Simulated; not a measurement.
# Tm4Se3N2, r2SCAN: a self-consistent calculation at fixed positions

Program: an electronic-structure code (development build), plane waves with its own PAW datasets. The cell is a known structure type with other elements put in, at an estimated volume. It was generated, and needn't be a real material.

## Input

Lengths are in Å, energies in eV and positions fractional. Keys for the starting density, mixing and convergence are left out.

```yaml
crystal:
  lattice:
    - [0.0, 3.86806534, 0.0]
    - [6.54108118, -1.93403267, 0.0]
    - [0.03237325, 1.93403267, -7.73005795]
  atoms:
    - { symbol: Tm, position: [0.11416, 0.86915, 0.64083], spin: 2.0 }
    - { symbol: Tm, position: [0.88584, 0.13085, 0.35917], spin: -2.0 }
    - { symbol: Se, position: [0.0, 0.0, 0.0], spin: 0.0 }
    - { symbol: "N", position: [0.2887, 0.9376, 0.3602], spin: 0.0 }
    - { symbol: "N", position: [0.7113, 0.0624, 0.6398], spin: 0.0 }
    - { symbol: Se, position: [0.39381, 0.55982, 0.7722], spin: 0.0 }
    - { symbol: Se, position: [0.60619, 0.44018, 0.2278], spin: 0.0 }
    - { symbol: Tm, position: [0.29206, 0.73251, 0.14839], spin: 2.0 }
    - { symbol: Tm, position: [0.70794, 0.26749, 0.85161], spin: -2.0 }
kpoints:
  mp_grid: { grid: [5, 3, 3], shift: [0.5, 0.5, 0.5] }
magnetization:
  spin_polarized: true
scf:
  occupations: { method: methfessel_paxton, width: 0.0178 }
hamiltonian:
  pseudopotentials: { kind: paw }
  xc: r2scan
basis:
  ecutwfc: 500
```

## Result

- Free energy: -68912.9125 eV per cell, -7656.9903 eV per atom (its zero depends on the PAW datasets)
- Energy extrapolated to zero smearing: -68912.9125 eV per cell
- Valence electrons: 150
- k-points at the start of the run: 23
- Spin: collinear
- Total spin moment of the cell: about 0.0 μB

Electrons near each atom are the smooth valence density's integral over a sphere (radii in Å: Tm 1.40, Se 1.40, N 1.02). The spheres may overlap, only waves up to 11 Å⁻¹ are summed, and the values aren't ionic charges. The spin moments are the program's own, from other spheres that don't overlap.

| Atom | Electrons | Spin moment, μB |
|---|---|---|
| Tm 1 | 20.85 | 1.88 |
| Tm 2 | 20.85 | -1.88 |
| Se 3 | 15.25 | 0.00 |
| N 4 | 4.96 | 0.03 |
| N 5 | 4.96 | -0.03 |
| Se 6 | 15.18 | 0.00 |
| Se 7 | 15.18 | 0.00 |
| Tm 8 | 20.85 | 1.84 |
| Tm 9 | 20.85 | -1.84 |

Long-wave Fourier components of the smooth valence density, as its integral over the cell times exp(-iG·r), in electrons:

| h k l | d, Å | Re | Im |
|---|---|---|---|
| 0 0 1 | 7.730 | 11.4 | 0.00 |
| 0 1 0 | 6.541 | 19.8 | 0.00 |
| 0 1 1 | 5.004 | -12.9 | 0.00 |
| 0 1 -1 | 4.983 | -16.1 | 0.00 |
| 0 0 2 | 3.865 | -30.5 | 0.00 |
| 1 0 1 | 3.608 | -11.2 | 0.00 |
| 1 -1 0 | 3.608 | -11.2 | 0.00 |
| 1 0 0 | 3.606 | 7.88 | 0.00 |
| 1 -1 1 | 3.606 | 7.88 | 0.00 |
| 0 1 2 | 3.334 | 77.7 | 0.00 |
| 0 1 -2 | 3.321 | -21.9 | 0.00 |
| 0 2 0 | 3.271 | -0.35 | 0.00 |
| 0 2 1 | 3.017 | -17.8 | 0.00 |
| 1 0 2 | 3.012 | -13.0 | 0.00 |

This state isn't known to be the ground state. An open f shell has many self-consistent states, and a run often ends in a higher one.
